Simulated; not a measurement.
# Se4Fe4Tl4, PBE: a self-consistent calculation at fixed positions

Program: an electronic-structure code (development build), plane waves with its own PAW datasets. The cell is a known structure type with other elements put in, then strained and with its atoms displaced. It was generated, and needn't be a real material.

## Input

Lengths are in Å, energies in eV and positions fractional. Keys for the starting density, mixing and convergence are left out.

```yaml
crystal:
  lattice:
    - [7.169922, -0.014417, 0.025379]
    - [-0.008944, 4.444557, 0.003635]
    - [0.029502, 0.006812, 8.321378]
  atoms:
    - { symbol: Se, position: [0.31885, 0.300382, 0.104317] }
    - { symbol: Se, position: [0.188166, 0.778552, 0.602989] }
    - { symbol: Se, position: [0.806475, 0.268426, 0.40566] }
    - { symbol: Se, position: [0.675158, 0.727842, 0.890636] }
    - { symbol: Fe, position: [0.678706, 0.231199, 0.076522] }
    - { symbol: Fe, position: [0.818911, 0.731199, 0.578305] }
    - { symbol: Fe, position: [0.142728, 0.224328, 0.427796] }
    - { symbol: Fe, position: [0.337459, 0.759352, 0.91763] }
    - { symbol: Tl, position: [0.514145, 0.251617, 0.692184] }
    - { symbol: Tl, position: [0.00605, 0.732961, 0.171894] }
    - { symbol: Tl, position: [0.018886, 0.293091, 0.820652] }
    - { symbol: Tl, position: [0.501719, 0.718187, 0.346511] }
kpoints:
  mp_grid: { grid: [3, 4, 2], shift: [0.0, 0.0, 0.5] }
magnetization:
  spin_polarized: false
scf:
  occupations: { method: fermi_dirac }
  lower_state_search: "off"
hamiltonian:
  pseudopotentials: { kind: paw }
  xc: pbe
basis:
  ecutwfc: 420
```

## Result

- Free energy: -85568.8401 eV per cell, -7130.7367 eV per atom (its zero depends on the PAW datasets)
- Energy extrapolated to zero smearing: -85568.4573 eV per cell
- Valence electrons: 180
- k-points at the start of the run: 12
- Spin: not polarised

Electrons near each atom are the smooth valence density's integral over a sphere (radii in Å: Se 1.40, Fe 1.40, Tl 1.40). The spheres may overlap, only waves up to 11 Å⁻¹ are summed, and the values aren't ionic charges.

| Atom | Electrons |
|---|---|
| Se 1 | 14.92 |
| Se 2 | 14.94 |
| Se 3 | 14.99 |
| Se 4 | 14.98 |
| Fe 5 | 15.16 |
| Fe 6 | 15.26 |
| Fe 7 | 15.29 |
| Fe 8 | 15.30 |
| Tl 9 | 11.27 |
| Tl 10 | 11.22 |
| Tl 11 | 11.25 |
| Tl 12 | 11.23 |

Long-wave Fourier components of the smooth valence density, as its integral over the cell times exp(-iG·r), in electrons:

| h k l | d, Å | Re | Im |
|---|---|---|---|
| 0 0 1 | 8.321 | -1.58 | 3.64 |
| 1 0 0 | 7.170 | -0.88 | 1.90 |
| 1 0 1 | 5.451 | -23.6 | -5.53 |
| 1 0 -1 | 5.413 | -24.4 | 0.19 |
| 0 1 0 | 4.444 | -7.64 | 0.68 |
| 0 0 2 | 4.161 | 23.2 | 1.62 |
| 0 1 1 | 3.923 | -27.0 | 0.78 |
| 0 1 -1 | 3.918 | 19.1 | -2.16 |
| 1 -1 0 | 3.784 | -1.19 | 0.17 |
| 1 1 0 | 3.771 | 3.08 | -6.99 |
| 1 0 2 | 3.610 | -4.80 | -1.10 |
| 1 0 -2 | 3.588 | 6.83 | 5.08 |
| 2 0 0 | 3.585 | -24.5 | -6.58 |
| 1 -1 1 | 3.448 | -2.14 | 3.06 |

This state isn't known to be the ground state.
